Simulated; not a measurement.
# Cd2Sb2Ca, a composed functional: a self-consistent calculation at fixed positions

Program: an electronic-structure code (development build), plane waves with its own PAW datasets. The cell is strained, with displaced atoms. It was generated, and needn't be a real material.

## Input

Lengths are in Å, energies in eV and positions fractional. Keys for the starting density, mixing and convergence are left out.

```yaml
crystal:
  lattice:
    - [2.574846, 4.159913, 0.104651]
    - [-2.127722, 3.901766, 0.138689]
    - [-0.055623, 0.229581, 7.899015]
  atoms:
    - { symbol: Cd, position: [0.326431, 0.335577, 0.65757] }
    - { symbol: Cd, position: [0.681278, 0.656872, 0.365054] }
    - { symbol: Sb, position: [0.359218, 0.296938, 0.216312] }
    - { symbol: Sb, position: [0.635276, 0.634974, 0.777212] }
    - { symbol: Ca, position: [0.020843, 0.978346, 0.985134] }
kpoints:
  mp_grid: { grid: [4, 5, 3], shift: [0.0, 0.0, 0.5] }
magnetization:
  spin_polarized: false
scf:
  occupations: { method: fermi_dirac }
  lower_state_search: "off"
hamiltonian:
  pseudopotentials: { kind: paw }
  xc: { exchange: rpw86, correlation: none }
basis:
  ecutwfc: 420
```

## Result

- Free energy: -31198.2910 eV per cell, -6239.6582 eV per atom (its zero depends on the PAW datasets)
- Energy extrapolated to zero smearing: -31198.2811 eV per cell
- Valence electrons: 80
- k-points at the start of the run: 31
- Spin: not polarised

Electrons near each atom are the smooth valence density's integral over a sphere (radii in Å: Cd 1.40, Sb 1.40, Ca 1.40). The spheres may overlap, only waves up to 11 Å⁻¹ are summed, and the values aren't ionic charges.

| Atom | Electrons |
|---|---|
| Cd 1 | 18.74 |
| Cd 2 | 18.69 |
| Sb 3 | 13.21 |
| Sb 4 | 13.28 |
| Ca 5 | 8.45 |

Long-wave Fourier components of the smooth valence density, as its integral over the cell times exp(-iG·r), in electrons:

| h k l | d, Å | Re | Im |
|---|---|---|---|
| 0 0 1 | 7.888 | -8.55 | 2.49 |
| 1 0 0 | 4.252 | -21.8 | -0.85 |
| 1 1 0 | 4.007 | -17.1 | -1.75 |
| 0 0 2 | 3.944 | -21.6 | 1.63 |
| 0 1 0 | 3.860 | -20.0 | -1.71 |
| 1 0 1 | 3.766 | 18.0 | -3.81 |
| 1 0 -1 | 3.720 | 5.84 | -2.13 |
| 1 1 1 | 3.663 | 12.8 | 5.78 |
| 0 1 1 | 3.530 | 16.9 | -4.43 |
| 1 1 -1 | 3.488 | 16.1 | -2.64 |
| 0 1 -1 | 3.407 | 10.7 | 2.17 |
| 1 0 2 | 2.913 | -8.56 | 3.88 |
| 1 1 2 | 2.900 | 41.6 | 0.62 |
| 1 0 -2 | 2.871 | 45.7 | 0.97 |

This state isn't known to be the ground state.
